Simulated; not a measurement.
# Mg4, a composed functional: a self-consistent calculation at fixed positions

Program: an electronic-structure code (development build), plane waves with its own PAW datasets. The cell is a slab in vacuum. It was generated, and needn't be a real material.

## Input

Lengths are in Å, energies in eV and positions fractional. Keys for the starting density, mixing and convergence are left out.

```yaml
crystal:
  lattice:
    - [3.170421, 0.0, 0.0]
    - [-1.589933, -2.735927, 0.0]
    - [0.0, 0.0, 24.65063642]
  atoms:
    - { symbol: Mg, position: [0.687023, 0.325382, 0.44795157] }
    - { symbol: Mg, position: [0.664775, 0.320335, 0.65518132] }
    - { symbol: Mg, position: [0.330583, 0.648609, 0.34481868] }
    - { symbol: Mg, position: [0.322965, 0.657386, 0.55163567] }
kpoints:
  mp_grid: { grid: [7, 7, 1], shift: [0.0, 0.5, 0.0] }
magnetization:
  spin_polarized: false
scf:
  occupations: { method: fermi_dirac, width: 0.1274 }
  lower_state_search: "off"
hamiltonian:
  pseudopotentials: { kind: paw }
  xc: { exchange: slater, correlation: lda }
efield:
  axis: 3
  dipole_correction: true
  amplitude: -0.268
basis:
  ecutwfc: 420
```

## Result

- Free energy: -7605.7660 eV per cell, -1901.4415 eV per atom (its zero depends on the PAW datasets)
- Energy extrapolated to zero smearing: -7605.7121 eV per cell
- Valence electrons: 40
- k-points at the start of the run: 25
- Spin: not polarised

Electrons near each atom are the smooth valence density's integral over a sphere (radii in Å: Mg 1.40). The spheres may overlap, only waves up to 11 Å⁻¹ are summed, and the values aren't ionic charges.

| Atom | Electrons |
|---|---|
| Mg 1 | 8.94 |
| Mg 2 | 8.86 |
| Mg 3 | 8.86 |
| Mg 4 | 8.94 |

Long-wave Fourier components of the smooth valence density, as its integral over the cell times exp(-iG·r), in electrons:

| h k l | d, Å | Re | Im |
|---|---|---|---|
| 0 0 1 | 24.651 | -29.9 | 0.00 |
| 0 0 2 | 12.325 | 8.27 | 0.03 |
| 0 0 3 | 8.217 | 7.78 | -0.06 |
| 0 0 4 | 6.163 | -8.29 | 0.04 |
| 0 0 5 | 4.930 | -1.67 | 0.02 |
| 0 0 6 | 4.108 | 8.55 | -0.06 |
| 0 0 7 | 3.522 | -3.24 | 0.09 |
| 0 0 8 | 3.081 | -11.4 | -0.12 |
| 1 -1 0 | 2.745 | -14.4 | 1.22 |
| 1 0 0 | 2.741 | -12.3 | 0.08 |
| 0 0 9 | 2.739 | 24.1 | 0.15 |
| 0 1 0 | 2.736 | -13.7 | -1.04 |
| 1 -1 1 | 2.728 | 17.2 | -1.44 |
| 1 -1 -1 | 2.728 | 4.94 | -0.45 |

This state isn't known to be the ground state.
